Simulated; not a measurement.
# N4Cs4, PBE: a self-consistent calculation at fixed positions

Program: an electronic-structure code (development build), plane waves with its own PAW datasets. The cell is strained, with displaced atoms. It was generated, and needn't be a real material.

## Input

Lengths are in Å, energies in eV and positions fractional. Keys for the starting density, mixing and convergence are left out.

```yaml
crystal:
  lattice:
    - [8.543038, 4.036034, 0.064445]
    - [-0.222604, 8.517274, 0.04428]
    - [0.021153, 0.02214, 4.367795]
  atoms:
    - { symbol: "N", position: [0.25846, 0.115895, 0.404127] }
    - { symbol: "N", position: [0.252978, 0.650802, 0.511081] }
    - { symbol: "N", position: [0.714771, 0.393158, 0.51616] }
    - { symbol: "N", position: [0.75589, 0.843628, 0.487493] }
    - { symbol: Cs, position: [0.031198, 0.989665, 0.005943] }
    - { symbol: Cs, position: [0.019391, 0.479556, 0.925644] }
    - { symbol: Cs, position: [0.486693, 0.261504, 0.06245] }
    - { symbol: Cs, position: [0.512785, 0.723384, 0.954829] }
kpoints:
  mp_grid: { grid: [2, 3, 4], shift: [0.5, 0.0, 0.5] }
magnetization:
  spin_polarized: false
scf:
  occupations: { method: fermi_dirac }
  lower_state_search: "off"
hamiltonian:
  pseudopotentials: { kind: paw }
  xc: pbe
basis:
  ecutwfc: 420
```

## Result

- Free energy: -24203.1375 eV per cell, -3025.3922 eV per atom (its zero depends on the PAW datasets)
- Energy extrapolated to zero smearing: -24202.6514 eV per cell
- Valence electrons: 56
- k-points at the start of the run: 12
- Spin: not polarised

Electrons near each atom are the smooth valence density's integral over a sphere (radii in Å: N 1.02, Cs 1.40). The spheres may overlap, only waves up to 11 Å⁻¹ are summed, and the values aren't ionic charges.

| Atom | Electrons |
|---|---|
| N 1 | 4.23 |
| N 2 | 4.22 |
| N 3 | 4.21 |
| N 4 | 4.19 |
| Cs 5 | 6.67 |
| Cs 6 | 6.67 |
| Cs 7 | 6.67 |
| Cs 8 | 6.67 |

Long-wave Fourier components of the smooth valence density, as its integral over the cell times exp(-iG·r), in electrons:

| h k l | d, Å | Re | Im |
|---|---|---|---|
| 1 0 0 | 8.645 | -1.46 | -2.57 |
| 0 1 0 | 7.796 | -2.02 | 1.24 |
| 1 1 0 | 7.482 | 0.93 | -1.91 |
| 1 -1 0 | 4.891 | 3.35 | -2.68 |
| 2 1 0 | 4.661 | -1.06 | -0.98 |
| 0 0 1 | 4.367 | 3.02 | -0.45 |
| 2 0 0 | 4.323 | 3.01 | -4.02 |
| 1 2 0 | 4.254 | 3.31 | 1.01 |
| 1 0 1 | 3.914 | -1.22 | 0.41 |
| 0 2 0 | 3.898 | -1.37 | 0.69 |
| 1 0 -1 | 3.882 | 3.04 | -4.25 |
| 0 1 1 | 3.819 | -3.59 | -6.54 |
| 0 1 -1 | 3.802 | 4.11 | 2.56 |
| 1 1 1 | 3.795 | 1.48 | -0.12 |

This state isn't known to be the ground state.
